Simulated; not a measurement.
# GeBaAg2Se4, PBE: a self-consistent calculation at fixed positions

Program: an electronic-structure code (development build), plane waves with its own PAW datasets. The cell matches entry 1509698 of the Crystallography Open Database, at 1.029 times its volume per atom.

## Input

Lengths are in Å, energies in eV and positions fractional. Keys for the starting density, mixing and convergence are left out.

```yaml
crystal:
  lattice:
    - [-3.562357, 3.665826, 4.165505]
    - [3.562357, -3.665826, 4.165505]
    - [3.562357, 3.665826, -4.165505]
  atoms:
    - { symbol: Ge, position: [0.5, 0.5, 0.0] }
    - { symbol: Ba, position: [0.0, 0.0, 0.0] }
    - { symbol: Ag, position: [0.7092, 0.2092, 0.5] }
    - { symbol: Ag, position: [0.2908, 0.7908, 0.5] }
    - { symbol: Se, position: [0.85125, 0.85325, 0.384] }
    - { symbol: Se, position: [0.46925, 0.46725, 0.616] }
    - { symbol: Se, position: [0.14875, 0.53275, 0.002] }
    - { symbol: Se, position: [0.53075, 0.14675, 0.998] }
kpoints:
  mp_grid: { grid: [3, 4, 4], shift: [0.0, 0.0, 0.5] }
magnetization:
  spin_polarized: false
scf:
  occupations: { method: fermi_dirac }
  lower_state_search: "off"
hamiltonian:
  pseudopotentials: { kind: paw }
  xc: pbe
basis:
  ecutwfc: 420
```

## Result

- Free energy: -47307.7135 eV per cell, -5913.4642 eV per atom (its zero depends on the PAW datasets)
- Energy extrapolated to zero smearing: -47307.7119 eV per cell
- Valence electrons: 126
- k-points at the start of the run: 24
- Spin: not polarised

Electrons near each atom are the smooth valence density's integral over a sphere (radii in Å: Ge 1.40, Ba 1.40, Ag 1.40, Se 1.40). The spheres may overlap, only waves up to 11 Å⁻¹ are summed, and the values aren't ionic charges.

| Atom | Electrons |
|---|---|
| Ge 1 | 13.14 |
| Ba 2 | 7.30 |
| Ag 3 | 17.97 |
| Ag 4 | 17.97 |
| Se 5 | 15.07 |
| Se 6 | 15.07 |
| Se 7 | 15.07 |
| Se 8 | 15.07 |

Long-wave Fourier components of the smooth valence density, as its integral over the cell times exp(-iG·r), in electrons:

| h k l | d, Å | Re | Im |
|---|---|---|---|
| 0 1 -1 | 5.504 | -24.7 | 0.00 |
| 1 0 0 | 5.504 | -24.7 | 0.00 |
| 0 1 0 | 5.415 | -7.45 | 0.00 |
| 1 0 -1 | 5.415 | -7.45 | 0.00 |
| 0 0 1 | 5.109 | -7.19 | 0.00 |
| 1 -1 0 | 5.109 | -7.19 | 0.00 |
| 1 1 -1 | 4.165 | -32.0 | 0.00 |
| 1 -1 1 | 3.666 | 7.76 | 0.00 |
| 1 -1 -1 | 3.562 | 6.73 | 0.00 |
| 0 2 -1 | 3.229 | 34.4 | -36.0 |
| 1 1 0 | 3.229 | 34.4 | 36.0 |
| 1 1 -2 | 3.229 | 34.4 | 36.0 |
| 2 0 -1 | 3.229 | 34.4 | -36.0 |
| 0 1 -2 | 3.036 | 6.38 | -23.6 |

This state isn't known to be the ground state.
